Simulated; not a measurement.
# NaF2H, PBE: a self-consistent calculation at fixed positions

Program: an electronic-structure code (development build), plane waves with its own PAW datasets. The cell is strained, with displaced atoms. It was generated, and needn't be a real material.

## Input

Lengths are in Å, energies in eV and positions fractional. Keys for the starting density, mixing and convergence are left out.

```yaml
crystal:
  lattice:
    - [-0.00761, -1.881052, 2.986578]
    - [1.200093, -1.455948, -2.995465]
    - [5.208786, 0.016279, -0.003004]
  atoms:
    - { symbol: Na, position: [0.985367, 0.009145, 0.994946] }
    - { symbol: F, position: [0.579213, 0.135656, 0.258547] }
    - { symbol: F, position: [0.405723, 0.831133, 0.737242] }
    - { symbol: H, position: [0.501195, 0.986421, 0.498268] }
kpoints:
  mp_grid: { grid: [6, 6, 4], shift: [0.5, 0.5, 0.5] }
magnetization:
  spin_polarized: false
scf:
  occupations: { method: fermi_dirac }
  lower_state_search: "off"
hamiltonian:
  pseudopotentials: { kind: paw }
  xc: pbe
basis:
  ecutwfc: 420
```

## Result

- Free energy: -3122.4390 eV per cell, -780.6097 eV per atom (its zero depends on the PAW datasets)
- Energy extrapolated to zero smearing: -3122.4390 eV per cell
- Valence electrons: 24
- k-points at the start of the run: 72
- Spin: not polarised

Electrons near each atom are the smooth valence density's integral over a sphere (radii in Å: Na 1.40, F 0.96, H 0.66). The spheres may overlap, only waves up to 11 Å⁻¹ are summed, and the values aren't ionic charges.

| Atom | Electrons |
|---|---|
| Na 1 | 8.29 |
| F 2 | 6.77 |
| F 3 | 6.77 |
| H 4 | 0.88 |

Long-wave Fourier components of the smooth valence density, as its integral over the cell times exp(-iG·r), in electrons:

| h k l | d, Å | Re | Im |
|---|---|---|---|
| 0 0 1 | 4.802 | 6.15 | 0.22 |
| 0 1 1 | 3.000 | -3.15 | -1.33 |
| 1 0 0 | 2.999 | -3.25 | 0.17 |
| 1 -1 0 | 2.991 | -3.96 | 1.61 |
| 0 1 0 | 2.831 | 13.1 | 0.30 |
| 1 -1 -1 | 2.817 | 11.8 | 0.38 |
| 1 0 1 | 2.810 | 13.0 | 1.17 |
| 0 0 2 | 2.401 | -3.15 | 0.14 |
| 1 0 -1 | 2.341 | 1.98 | 0.21 |
| 1 -1 1 | 2.330 | 3.03 | 1.18 |
| 0 1 2 | 2.330 | 2.00 | -0.49 |
| 0 1 -1 | 2.108 | 11.8 | 0.08 |
| 1 -1 -2 | 2.099 | 12.4 | -0.10 |
| 1 0 2 | 2.090 | 11.7 | 1.33 |

This state isn't known to be the ground state.
